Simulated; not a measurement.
# Ge2HgAu4, a composed functional: a self-consistent calculation at fixed positions

Program: an electronic-structure code (development build), plane waves with its own PAW datasets. The cell is a known structure type with other elements put in, at an estimated volume, with no exact symmetry. It was generated, and needn't be a real material.

## Input

Lengths are in Å, energies in eV and positions fractional. Keys for the starting density, mixing and convergence are left out.

```yaml
crystal:
  lattice:
    - [0.07749275, 5.3932824, 0.12452303]
    - [5.64007674, 0.07749275, -0.08562965]
    - [2.94440135, 2.61088461, -5.50660602]
  atoms:
    - { symbol: Ge, position: [0.740748, 0.244468, 0.507964] }
    - { symbol: Hg, position: [0.000694, 0.023187, 0.996304] }
    - { symbol: Au, position: [0.373931, 0.425942, 0.723978] }
    - { symbol: Au, position: [0.598631, 0.103155, 0.25632] }
    - { symbol: Au, position: [0.914185, 0.862904, 0.7384] }
    - { symbol: Au, position: [0.119512, 0.631794, 0.270757] }
    - { symbol: Ge, position: [0.510954, 0.49706, 0.00712] }
kpoints:
  mp_grid: { grid: [4, 4, 3], shift: [0.5, 0.5, 0.0] }
magnetization:
  spin_polarized: false
scf:
  occupations: { method: fermi_dirac }
  lower_state_search: "off"
hamiltonian:
  pseudopotentials: { kind: paw }
  xc: { exchange: { rpw86: 0.76, pbe: 0.24 }, correlation: pbe }
basis:
  ecutwfc: 420
```

## Result

- Free energy: -75348.7600 eV per cell, -10764.1086 eV per atom (its zero depends on the PAW datasets)
- Energy extrapolated to zero smearing: -75348.7040 eV per cell
- Valence electrons: 124
- k-points at the start of the run: 24
- Spin: not polarised

Electrons near each atom are the smooth valence density's integral over a sphere (radii in Å: Ge 1.40, Hg 1.40, Au 1.40). The spheres may overlap, only waves up to 11 Å⁻¹ are summed, and the values aren't ionic charges.

| Atom | Electrons |
|---|---|
| Ge 1 | 13.04 |
| Hg 2 | 19.05 |
| Au 3 | 17.92 |
| Au 4 | 18.05 |
| Au 5 | 17.95 |
| Au 6 | 17.95 |
| Ge 7 | 13.18 |

Long-wave Fourier components of the smooth valence density, as its integral over the cell times exp(-iG·r), in electrons:

| h k l | d, Å | Re | Im |
|---|---|---|---|
| 0 0 1 | 5.520 | 10.5 | 0.36 |
| 0 1 1 | 5.085 | 4.28 | 3.71 |
| 0 1 0 | 4.957 | 2.98 | -7.53 |
| 1 0 0 | 4.932 | 5.15 | 7.87 |
| 1 0 1 | 4.756 | 5.98 | -4.00 |
| 1 1 1 | 3.953 | 14.4 | 1.82 |
| 1 -1 0 | 3.839 | 13.2 | -0.55 |
| 1 -1 -1 | 3.235 | 33.8 | -46.5 |
| 1 1 0 | 3.232 | 35.3 | 46.8 |
| 1 1 2 | 3.196 | 32.1 | -51.4 |
| 0 1 2 | 3.127 | 1.02 | -14.6 |
| 1 0 -1 | 3.106 | 2.86 | -11.0 |
| 1 -1 1 | 3.074 | 30.0 | 46.5 |
| 0 1 -1 | 3.038 | 6.03 | 10.4 |

This state isn't known to be the ground state.
